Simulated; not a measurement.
# Sb2Na2TiO, a composed functional: a self-consistent calculation at fixed positions

Program: an electronic-structure code (development build), plane waves with its own PAW datasets. The cell is a crystal's, with a point defect. It was generated, and needn't be a real material.

## Input

Lengths are in Å, energies in eV and positions fractional. Keys for the starting density, mixing and convergence are left out.

```yaml
crystal:
  lattice:
    - [0.001053, 4.151898, 0.00181]
    - [4.166857, 0.001053, -0.002559]
    - [2.089056, 2.072866, -8.295128]
  atoms:
    - { symbol: Sb, position: [0.097779, 0.122725, 0.740513] }
    - { symbol: Sb, position: [0.839779, 0.895448, 0.23381] }
    - { symbol: Na, position: [0.350764, 0.335027, 0.358705] }
    - { symbol: Na, position: [0.710721, 0.688823, 0.614492] }
    - { symbol: Ti, position: [0.040799, 0.452693, 0.003563] }
    - { symbol: O, position: [0.492289, 0.56546, 0.972471] }
kpoints:
  mp_grid: { grid: [5, 5, 2], shift: [0.0, 0.5, 0.5] }
magnetization:
  spin_polarized: false
scf:
  occupations: { method: fermi_dirac }
  lower_state_search: "off"
hamiltonian:
  pseudopotentials: { kind: paw }
  xc: { exchange: r2scan, correlation: pbesol }
basis:
  ecutwfc: 500
```

## Result

- Free energy: -19077.6600 eV per cell, -3179.6100 eV per atom (its zero depends on the PAW datasets)
- Energy extrapolated to zero smearing: -19077.6010 eV per cell
- Valence electrons: 66
- k-points at the start of the run: 25
- Spin: not polarised

Electrons near each atom are the smooth valence density's integral over a sphere (radii in Å: Sb 1.40, Na 1.40, Ti 1.40, O 0.95). The spheres may overlap, only waves up to 11 Å⁻¹ are summed, and the values aren't ionic charges.

| Atom | Electrons |
|---|---|
| Sb 1 | 13.06 |
| Sb 2 | 13.18 |
| Na 3 | 8.31 |
| Na 4 | 8.29 |
| Ti 5 | 10.86 |
| O 6 | 5.59 |

Long-wave Fourier components of the smooth valence density, as its integral over the cell times exp(-iG·r), in electrons:

| h k l | d, Å | Re | Im |
|---|---|---|---|
| 0 0 1 | 8.295 | 5.64 | -0.20 |
| 0 0 2 | 4.147 | -8.72 | -2.28 |
| 0 1 1 | 4.043 | -3.70 | -0.89 |
| 0 1 0 | 4.040 | -3.04 | -0.92 |
| 1 0 0 | 4.029 | 11.8 | 1.68 |
| 1 0 1 | 4.027 | 13.6 | 1.40 |
| 0 1 2 | 3.330 | -13.6 | -1.95 |
| 0 1 -1 | 3.326 | -10.5 | -0.16 |
| 1 0 -1 | 3.322 | 1.66 | -6.38 |
| 1 0 2 | 3.319 | 3.72 | -9.00 |
| 1 1 1 | 2.942 | 27.3 | 0.46 |
| 1 -1 0 | 2.940 | 27.9 | 8.58 |
| 1 1 2 | 2.773 | -12.3 | 0.89 |
| 1 -1 -1 | 2.773 | -11.9 | 6.33 |

This state isn't known to be the ground state.
